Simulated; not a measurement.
# Mo2O4, PBE +U with spin-orbit coupling: a self-consistent calculation at fixed positions

Program: an electronic-structure code (development build), plane waves with its own PAW datasets. The cell is a known structure type with other elements put in, at an estimated volume. It was generated, and needn't be a real material.

## Input

Lengths are in Å, energies in eV and positions fractional. Keys for the starting density, mixing and convergence are left out.

```yaml
crystal:
  lattice:
    - [4.58649592, 0.0, 0.0]
    - [0.0, 4.58649592, 0.0]
    - [0.0, 0.0, 3.01494078]
  atoms:
    - { symbol: Mo, position: [0.0, 0.0, 0.0] }
    - { symbol: Mo, position: [0.5, 0.5, 0.5] }
    - { symbol: O, position: [0.304, 0.304, 0.0] }
    - { symbol: O, position: [0.696, 0.696, 0.0] }
    - { symbol: O, position: [0.804, 0.196, 0.5] }
    - { symbol: O, position: [0.196, 0.804, 0.5] }
kpoints:
  mp_grid: { grid: [4, 4, 6], shift: [0.5, 0.5, 0.0] }
magnetization:
  noncollinear: true
  spin_orbit: true
scf:
  occupations: { method: fermi_dirac, width: 0.0104 }
hamiltonian:
  pseudopotentials: { kind: paw_fr }
  xc: pbe
  hubbard:
    projectors: all-electron-ortho-atomic
    sites: [{ species: Mo, l: d, u: 3.61, j: 0.65 }]
basis:
  ecutwfc: 420
```

## Result

- Free energy: -12177.2757 eV per cell, -2029.5460 eV per atom (its zero depends on the PAW datasets)
- Energy extrapolated to zero smearing: -12177.2749 eV per cell
- Valence electrons: 52
- k-points at the start of the run: 12
- Spin: spinor wavefunctions, with every site's spin moment under 0.01 μB

Electrons near each atom are the smooth valence density's integral over a sphere (radii in Å: Mo 1.40, O 0.95). The spheres may overlap, only waves up to 11 Å⁻¹ are summed, and the values aren't ionic charges.

| Atom | Electrons |
|---|---|
| Mo 1 | 13.48 |
| Mo 2 | 13.48 |
| O 3 | 5.86 |
| O 4 | 5.86 |
| O 5 | 5.86 |
| O 6 | 5.86 |

Eigenvalues of the Hubbard occupation matrices (spin and orbital together):

- Mo 1 4d: 0.23 0.23 0.34 0.34 0.36 0.36 0.47 0.47 0.77 0.77
- Mo 2 4d: 0.23 0.23 0.34 0.34 0.36 0.36 0.47 0.47 0.77 0.77

Long-wave Fourier components of the smooth valence density, as its integral over the cell times exp(-iG·r), in electrons:

| h k l | d, Å | Re | Im |
|---|---|---|---|
| 1 1 0 | 3.243 | 18.4 | 0.00 |
| 1 -1 0 | 3.243 | 18.4 | 0.00 |
| 0 1 1 | 2.519 | 7.28 | 0.00 |
| 0 1 -1 | 2.519 | 7.28 | 0.00 |
| 1 0 1 | 2.519 | 7.28 | 0.00 |
| 1 0 -1 | 2.519 | 7.28 | 0.00 |
| 0 2 0 | 2.293 | -0.13 | 0.00 |
| 2 0 0 | 2.293 | -0.13 | 0.00 |
| 1 1 1 | 2.208 | -12.2 | 0.00 |
| 1 1 -1 | 2.208 | -12.2 | 0.00 |
| 1 -1 1 | 2.208 | 12.2 | 0.00 |
| 1 -1 -1 | 2.208 | 12.2 | 0.00 |
| 1 2 0 | 2.051 | 7.46 | 0.00 |
| 1 -2 0 | 2.051 | -7.46 | 0.00 |

A later search on this cell and these settings reached a lower state, so the state above isn't the ground state.
